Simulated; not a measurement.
# EuRhO3, r2SCAN: a self-consistent calculation at fixed positions

Program: an electronic-structure code (development build), plane waves with its own PAW datasets. The cell is a known structure type with other elements put in, then strained and with its atoms displaced. It was generated, and needn't be a real material.

## Input

Lengths are in Å, energies in eV and positions fractional. Keys for the starting density, mixing and convergence are left out.

```yaml
crystal:
  lattice:
    - [3.776402, -0.023308, -0.003498]
    - [-0.023308, 3.814588, -0.038376]
    - [-0.003498, -0.038376, 3.880151]
  atoms:
    - { symbol: Eu, position: [0.483035, 0.470131, 0.436599] }
    - { symbol: Rh, position: [0.005571, 0.992627, 0.017603] }
    - { symbol: O, position: [0.991502, 0.457695, 0.011632] }
    - { symbol: O, position: [0.547772, 0.063602, 0.938137] }
    - { symbol: O, position: [0.01064, 0.996687, 0.464453] }
kpoints:
  mp_grid: { grid: [5, 5, 5], shift: [0.5, 0.5, 0.5] }
magnetization:
  spin_polarized: false
scf:
  occupations: { method: gaussian, width: 0.0138 }
  lower_state_search: standard
hamiltonian:
  pseudopotentials: { kind: paw }
  xc: r2scan
basis:
  ecutwfc: 500
```

## Result

- Free energy: -16894.1560 eV per cell, -3378.8312 eV per atom (its zero depends on the PAW datasets)
- Energy extrapolated to zero smearing: -16894.1558 eV per cell
- Valence electrons: 52
- k-points at the start of the run: 63
- Spin: not polarised

Electrons near each atom are the smooth valence density's integral over a sphere (radii in Å: Eu 1.40, Rh 1.40, O 0.95). The spheres may overlap, only waves up to 11 Å⁻¹ are summed, and the values aren't ionic charges.

| Atom | Electrons |
|---|---|
| Eu 1 | 14.65 |
| Rh 2 | 18.03 |
| O 3 | 5.89 |
| O 4 | 5.86 |
| O 5 | 5.90 |

Long-wave Fourier components of the smooth valence density, as its integral over the cell times exp(-iG·r), in electrons:

| h k l | d, Å | Re | Im |
|---|---|---|---|
| 0 0 1 | 3.880 | 6.61 | -5.47 |
| 0 1 0 | 3.814 | 5.95 | -4.78 |
| 1 0 0 | 3.776 | 6.26 | -0.26 |
| 0 1 -1 | 2.747 | 13.1 | -3.89 |
| 1 0 -1 | 2.709 | 14.8 | 2.65 |
| 1 0 1 | 2.703 | 13.0 | 1.65 |
| 1 -1 0 | 2.700 | 14.2 | -1.46 |
| 0 1 1 | 2.693 | 12.8 | 2.34 |
| 1 1 0 | 2.667 | 14.7 | 3.79 |
| 1 -1 1 | 2.229 | -8.74 | -4.84 |
| 1 1 -1 | 2.214 | -7.28 | 4.35 |
| 1 -1 -1 | 2.203 | -8.34 | 5.90 |
| 1 1 1 | 2.182 | -7.50 | -5.44 |
| 0 0 2 | 1.940 | 17.7 | 5.44 |

This state isn't known to be the ground state.
